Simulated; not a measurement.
# Be4Sr2O4, a composed functional: a self-consistent calculation at fixed positions

Program: an electronic-structure code (development build), plane waves with its own PAW datasets. The cell is a known structure type with other elements put in, then strained and with its atoms displaced. It was generated, and needn't be a real material.

## Input

Lengths are in Å, energies in eV and positions fractional. Keys for the starting density, mixing and convergence are left out.

```yaml
crystal:
  lattice:
    - [-2.833339, 2.828169, 3.793057]
    - [2.797575, -2.802964, 3.74767]
    - [2.815086, 2.784711, -3.774294]
  atoms:
    - { symbol: Be, position: [0.869852, 0.369998, 0.244138] }
    - { symbol: Be, position: [0.366772, 0.125913, 0.499084] }
    - { symbol: Be, position: [0.127305, 0.627673, 0.760141] }
    - { symbol: Be, position: [0.625195, 0.871078, 0.496519] }
    - { symbol: Sr, position: [0.25014, 0.250762, 0.002653] }
    - { symbol: Sr, position: [0.758996, 0.75587, 0.006579] }
    - { symbol: O, position: [0.332617, 0.827116, 0.166226] }
    - { symbol: O, position: [0.836861, 0.674387, 0.511473] }
    - { symbol: O, position: [0.664551, 0.162704, 0.832675] }
    - { symbol: O, position: [0.171911, 0.329889, 0.505147] }
kpoints:
  mp_grid: { grid: [4, 4, 5], shift: [0.0, 0.5, 0.0] }
magnetization:
  spin_polarized: false
scf:
  occupations: { method: cold, width: 0.0264 }
  lower_state_search: "off"
hamiltonian:
  pseudopotentials: { kind: paw }
  xc: { exchange: r2scan, correlation: pbe }
basis:
  ecutwfc: 500
```

## Result

- Free energy: -9762.1673 eV per cell, -976.2167 eV per atom (its zero depends on the PAW datasets)
- Energy extrapolated to zero smearing: -9762.1672 eV per cell
- Valence electrons: 52
- k-points at the start of the run: 40
- Spin: not polarised

Electrons near each atom are the smooth valence density's integral over a sphere (radii in Å: Be 1.31, Sr 1.40, O 0.95). The spheres may overlap, only waves up to 11 Å⁻¹ are summed, and the values aren't ionic charges.

| Atom | Electrons |
|---|---|
| Be 1 | 3.43 |
| Be 2 | 3.72 |
| Be 3 | 3.66 |
| Be 4 | 3.75 |
| Sr 5 | 8.19 |
| Sr 6 | 8.19 |
| O 7 | 5.86 |
| O 8 | 5.84 |
| O 9 | 5.85 |
| O 10 | 5.85 |

Long-wave Fourier components of the smooth valence density, as its integral over the cell times exp(-iG·r), in electrons:

| h k l | d, Å | Re | Im |
|---|---|---|---|
| 1 0 -1 | 4.523 | 0.39 | -0.11 |
| 1 0 0 | 4.517 | 0.32 | -0.21 |
| 0 1 -1 | 4.488 | -0.19 | 0.09 |
| 0 1 0 | 4.482 | 0.49 | 0.21 |
| 1 -1 0 | 3.982 | 5.35 | 0.06 |
| 0 0 1 | 3.956 | 5.00 | 0.17 |
| 1 1 -1 | 3.770 | 11.0 | 0.82 |
| 1 -1 1 | 2.806 | -0.17 | 0.11 |
| 1 -1 -1 | 2.806 | -0.66 | 0.09 |
| 2 0 -1 | 2.753 | -12.8 | 0.09 |
| 1 1 -2 | 2.732 | -13.0 | -0.49 |
| 1 1 0 | 2.727 | -12.9 | 0.94 |
| 0 2 -1 | 2.722 | -12.5 | -0.31 |
| 2 -1 -1 | 2.395 | -10.4 | 0.02 |

This state isn't known to be the ground state.
